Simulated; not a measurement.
# NaTiO2, a composed functional: a self-consistent calculation at fixed positions

Program: an electronic-structure code (development build), plane waves with its own PAW datasets. The cell is a known structure type with other elements put in, at an estimated volume. It was generated, and needn't be a real material.

## Input

Lengths are in Å, energies in eV and positions fractional. Keys for the starting density, mixing and convergence are left out.

```yaml
crystal:
  lattice:
    - [1.42899, 2.475083, 0.0]
    - [-1.42899, 2.475083, 0.0]
    - [0.0, -1.650055, 5.274838]
  atoms:
    - { symbol: Na, position: [0.0, 0.0, 0.0] }
    - { symbol: Ti, position: [0.5, 0.5, 0.5], spin: 1.0 }
    - { symbol: O, position: [0.228, 0.228, 0.684] }
    - { symbol: O, position: [0.772, 0.772, 0.316] }
kpoints:
  mp_grid: { grid: [7, 7, 4], shift: [0, 0, 0] }
magnetization:
  spin_polarized: true
scf:
  occupations: { method: fermi_dirac }
hamiltonian:
  pseudopotentials: { kind: paw }
  xc:
    exchange: pbe
    correlation: pbe
    exx: { coeff: 0.493, omega: 0.291 }
basis:
  ecutwfc: 420
```

## Result

- Free energy: -5124.3662 eV per cell, -1281.0916 eV per atom (its zero depends on the PAW datasets)
- Energy extrapolated to zero smearing: -5124.3662 eV per cell
- Valence electrons: 33
- k-points at the start of the run: 60
- Spin: collinear
- Total spin moment of the cell: about 1.0 μB

Electrons near each atom are the smooth valence density's integral over a sphere (radii in Å: Na 1.40, Ti 1.40, O 0.95). The spheres may overlap, only waves up to 11 Å⁻¹ are summed, and the values aren't ionic charges. The spin moments are the program's own, from other spheres that don't overlap.

| Atom | Electrons | Spin moment, μB |
|---|---|---|
| Na 1 | 8.60 | 0.00 |
| Ti 2 | 12.74 | 0.65 |
| O 3 | 5.99 | 0.03 |
| O 4 | 5.99 | 0.03 |

Long-wave Fourier components of the smooth valence density, as its integral over the cell times exp(-iG·r), in electrons:

| h k l | d, Å | Re | Im |
|---|---|---|---|
| 0 0 1 | 5.275 | -6.44 | 0.00 |
| 0 0 2 | 2.637 | 6.99 | 0.00 |
| 0 1 0 | 2.445 | 1.01 | 0.00 |
| 1 0 0 | 2.445 | 1.01 | 0.00 |
| 1 1 -1 | 2.445 | 1.01 | 0.00 |
| 0 1 -1 | 2.362 | 4.58 | 0.00 |
| 1 0 -1 | 2.362 | 4.58 | 0.00 |
| 1 1 0 | 2.362 | 4.58 | 0.00 |
| 0 1 1 | 2.098 | 16.4 | 0.00 |
| 1 0 1 | 2.098 | 16.4 | 0.00 |
| 1 1 -2 | 2.098 | 16.4 | 0.00 |
| 0 1 -2 | 1.950 | 4.41 | 0.00 |
| 1 0 -2 | 1.950 | 4.41 | 0.00 |
| 1 1 1 | 1.950 | 4.41 | 0.00 |

This state isn't known to be the ground state.
